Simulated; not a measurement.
# AlY, a composed functional: a self-consistent calculation at fixed positions

Program: an electronic-structure code (development build), plane waves with its own PAW datasets. The cell is a known structure type with other elements put in, at an estimated volume. It was generated, and needn't be a real material.

## Input

Lengths are in Å, energies in eV and positions fractional. Keys for the starting density, mixing and convergence are left out.

```yaml
crystal:
  lattice:
    - [0.0, 2.787039, 2.787039]
    - [2.787039, 0.0, 2.787039]
    - [2.787039, 2.787039, 0.0]
  atoms:
    - { symbol: Al, position: [0.0, 0.0, 0.0] }
    - { symbol: "Y", position: [0.5, 0.5, 0.5] }
kpoints:
  mp_grid: { grid: [6, 6, 6], shift: [0.0, 0.0, 0.0] }
magnetization:
  spin_polarized: false
scf:
  occupations: { method: fermi_dirac }
  lower_state_search: "off"
hamiltonian:
  pseudopotentials: { kind: paw }
  xc: { exchange: slater, correlation: lyp }
basis:
  ecutwfc: 420
```

## Result

- Free energy: -4200.7898 eV per cell, -2100.3949 eV per atom (its zero depends on the PAW datasets)
- Energy extrapolated to zero smearing: -4200.7487 eV per cell
- Valence electrons: 14
- k-points at the start of the run: 16
- Spin: not polarised

Electrons near each atom are the smooth valence density's integral over a sphere (radii in Å: Al 1.40, Y 1.40). The spheres may overlap, only waves up to 11 Å⁻¹ are summed, and the values aren't ionic charges.

| Atom | Electrons |
|---|---|
| Al 1 | 2.25 |
| Y 2 | 9.12 |

Long-wave Fourier components of the smooth valence density, as its integral over the cell times exp(-iG·r), in electrons:

| h k l | d, Å | Re | Im |
|---|---|---|---|
| 0 0 1 | 3.218 | -5.01 | 0.00 |
| 0 1 0 | 3.218 | -5.01 | 0.00 |
| 1 0 0 | 3.218 | -5.01 | 0.00 |
| 1 1 1 | 3.218 | -5.01 | 0.00 |
| 0 1 1 | 2.787 | 5.06 | 0.00 |
| 1 0 1 | 2.787 | 5.06 | 0.00 |
| 1 1 0 | 2.787 | 5.06 | 0.00 |
| 0 1 -1 | 1.971 | 2.68 | 0.00 |
| 1 0 -1 | 1.971 | 2.68 | 0.00 |
| 1 1 2 | 1.971 | 2.68 | 0.00 |
| 1 -1 0 | 1.971 | 2.68 | 0.00 |
| 1 2 1 | 1.971 | 2.68 | 0.00 |
| 2 1 1 | 1.971 | 2.68 | 0.00 |
| 0 1 2 | 1.681 | -2.00 | 0.00 |

This state isn't known to be the ground state.
